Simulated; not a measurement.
# Rh4Mg4Pr4, PBEsol: a self-consistent calculation at fixed positions

Program: an electronic-structure code (development build), plane waves with its own PAW datasets. The cell is disordered. It was generated, and needn't be a real material.

## Input

Lengths are in Å, energies in eV and positions fractional. Keys for the starting density, mixing and convergence are left out.

```yaml
crystal:
  lattice:
    - [6.735464, 0.19802, -0.538593]
    - [-0.986237, 6.606767, -0.100302]
    - [0.099697, 1.247496, 5.936196]
  atoms:
    - { symbol: Rh, position: [0.098243, 0.96852, 0.13458] }
    - { symbol: Rh, position: [0.571306, 0.414602, 0.688765] }
    - { symbol: Rh, position: [0.020321, 0.414817, 0.20545] }
    - { symbol: Rh, position: [0.750977, 0.788852, 0.216586] }
    - { symbol: Mg, position: [0.265593, 0.174334, 0.42379] }
    - { symbol: Mg, position: [0.496886, 0.479622, 0.245807] }
    - { symbol: Mg, position: [0.434493, 0.175139, 0.03963] }
    - { symbol: Mg, position: [0.268413, 0.699761, 0.98437] }
    - { symbol: Pr, position: [0.056425, 0.312808, 0.76217] }
    - { symbol: Pr, position: [0.703866, 0.127892, 0.43714] }
    - { symbol: Pr, position: [0.873621, 0.74291, 0.77592] }
    - { symbol: Pr, position: [0.331886, 0.745671, 0.503999] }
kpoints:
  mp_grid: { grid: [3, 3, 3], shift: [0.0, 0.0, 0.0] }
magnetization:
  spin_polarized: false
scf:
  occupations: { method: fermi_dirac }
  lower_state_search: "off"
hamiltonian:
  pseudopotentials: { kind: paw }
  xc: pbesol
basis:
  ecutwfc: 420
```

## Result

- Free energy: -60365.2870 eV per cell, -5030.4406 eV per atom (its zero depends on the PAW datasets)
- Energy extrapolated to zero smearing: -60364.4568 eV per cell
- Valence electrons: 160
- k-points at the start of the run: 14
- Spin: not polarised

Electrons near each atom are the smooth valence density's integral over a sphere (radii in Å: Rh 1.40, Mg 1.40, Pr 1.40). The spheres may overlap, only waves up to 11 Å⁻¹ are summed, and the values aren't ionic charges.

| Atom | Electrons |
|---|---|
| Rh 1 | 16.31 |
| Rh 2 | 16.20 |
| Rh 3 | 16.11 |
| Rh 4 | 16.12 |
| Mg 5 | 9.38 |
| Mg 6 | 9.37 |
| Mg 7 | 9.24 |
| Mg 8 | 9.25 |
| Pr 9 | 10.53 |
| Pr 10 | 10.63 |
| Pr 11 | 10.50 |
| Pr 12 | 10.57 |

Long-wave Fourier components of the smooth valence density, as its integral over the cell times exp(-iG·r), in electrons:

| h k l | d, Å | Re | Im |
|---|---|---|---|
| 1 0 0 | 6.710 | 3.84 | -5.91 |
| 0 1 0 | 6.525 | -8.68 | -2.74 |
| 0 0 1 | 5.957 | 4.31 | -24.4 |
| 1 -1 0 | 4.955 | 17.5 | -9.28 |
| 0 1 1 | 4.860 | 7.44 | -3.64 |
| 1 0 -1 | 4.533 | 19.7 | -0.94 |
| 1 1 0 | 4.443 | 2.07 | 1.58 |
| 1 0 1 | 4.380 | 12.5 | -16.3 |
| 1 -1 -1 | 4.157 | -4.06 | -1.19 |
| 0 1 -1 | 4.049 | -1.62 | 22.9 |
| 1 1 1 | 3.746 | -8.23 | 14.7 |
| 1 -1 1 | 3.536 | 9.27 | -13.5 |
| 1 1 -1 | 3.401 | -1.75 | -9.63 |
| 2 0 0 | 3.355 | 4.77 | -9.97 |

This state isn't known to be the ground state.
